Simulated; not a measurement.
# O12Nd2Nb2Ba4, PBE: a self-consistent calculation at fixed positions

Program: an electronic-structure code (development build), plane waves with its own PAW datasets. The cell is strained, with displaced atoms. It was generated, and needn't be a real material.

## Input

Lengths are in Å, energies in eV and positions fractional. Keys for the starting density, mixing and convergence are left out.

```yaml
crystal:
  lattice:
    - [0.042774, 6.093693, 8.710018]
    - [3.222256, -3.213482, 4.495699]
    - [2.999007, 3.122741, -4.386448]
  atoms:
    - { symbol: O, position: [0.162405, 0.12111, 0.383368] }
    - { symbol: O, position: [0.653902, 0.595007, 0.854534] }
    - { symbol: O, position: [0.121564, 0.670628, 0.940439] }
    - { symbol: O, position: [0.599773, 0.123006, 0.423482] }
    - { symbol: O, position: [0.364134, 0.394849, 0.170431] }
    - { symbol: O, position: [0.858985, 0.875731, 0.64287] }
    - { symbol: O, position: [0.379265, 0.855112, 0.55884] }
    - { symbol: O, position: [0.885991, 0.394988, 0.082606] }
    - { symbol: Nd, position: [0.994517, 0.482852, 0.475385] }
    - { symbol: Nd, position: [0.497977, 0.013741, 0.013543] }
    - { symbol: O, position: [0.13531, 0.66528, 0.393639] }
    - { symbol: O, position: [0.634796, 0.186977, 0.927236] }
    - { symbol: O, position: [0.341021, 0.825986, 0.101974] }
    - { symbol: O, position: [0.859331, 0.320474, 0.590732] }
    - { symbol: Nb, position: [0.259003, 0.748591, 0.252916] }
    - { symbol: Nb, position: [0.759453, 0.253904, 0.757495] }
    - { symbol: Ba, position: [0.379594, 0.389605, 0.62389] }
    - { symbol: Ba, position: [0.887126, 0.899201, 0.118731] }
    - { symbol: Ba, position: [0.119274, 0.115887, 0.89483] }
    - { symbol: Ba, position: [0.623624, 0.63012, 0.384082] }
kpoints:
  mp_grid: { grid: [2, 4, 4], shift: [0.0, 0.0, 0.5] }
magnetization:
  spin_polarized: false
scf:
  occupations: { method: cold, width: 0.0397 }
  lower_state_search: "off"
hamiltonian:
  pseudopotentials: { kind: paw }
  xc: pbe
basis:
  ecutwfc: 420
```

## Result

- Free energy: -54397.6796 eV per cell, -2719.8840 eV per atom (its zero depends on the PAW datasets)
- Energy extrapolated to zero smearing: -54397.6739 eV per cell
- Valence electrons: 166
- k-points at the start of the run: 16
- Spin: not polarised

Electrons near each atom are the smooth valence density's integral over a sphere (radii in Å: O 0.95, Nd 1.40, Nb 1.40, Ba 1.40). The spheres may overlap, only waves up to 11 Å⁻¹ are summed, and the values aren't ionic charges.

| Atom | Electrons |
|---|---|
| O 1 | 5.63 |
| O 2 | 5.63 |
| O 3 | 5.67 |
| O 4 | 5.64 |
| O 5 | 5.66 |
| O 6 | 5.62 |
| O 7 | 5.74 |
| O 8 | 5.71 |
| Nd 9 | 11.62 |
| Nd 10 | 11.58 |
| O 11 | 5.63 |
| O 12 | 5.62 |
| O 13 | 5.82 |
| O 14 | 5.70 |
| Nb 15 | 12.51 |
| Nb 16 | 11.68 |
| Ba 17 | 7.35 |
| Ba 18 | 7.35 |
| Ba 19 | 7.33 |
| Ba 20 | 7.33 |

Long-wave Fourier components of the smooth valence density, as its integral over the cell times exp(-iG·r), in electrons:

| h k l | d, Å | Re | Im |
|---|---|---|---|
| 1 0 0 | 10.019 | 0.26 | -1.19 |
| 0 1 0 | 5.422 | -0.85 | -0.53 |
| 1 1 -1 | 5.356 | 2.82 | -0.76 |
| 0 0 1 | 5.222 | -0.55 | -5.19 |
| 1 1 0 | 5.154 | 9.88 | -1.56 |
| 0 1 -1 | 5.138 | -3.98 | -0.67 |
| 2 0 0 | 5.010 | -5.17 | 3.42 |
| 1 0 -1 | 5.001 | 14.5 | 0.09 |
| 1 -1 0 | 4.458 | -35.3 | -3.06 |
| 2 1 -1 | 4.395 | 34.2 | -3.29 |
| 1 0 1 | 4.333 | -34.7 | 2.27 |
| 1 -1 1 | 4.055 | -0.49 | -0.28 |
| 2 1 0 | 4.043 | 0.92 | -5.20 |
| 2 0 -1 | 3.977 | -0.76 | -0.30 |

This state isn't known to be the ground state.
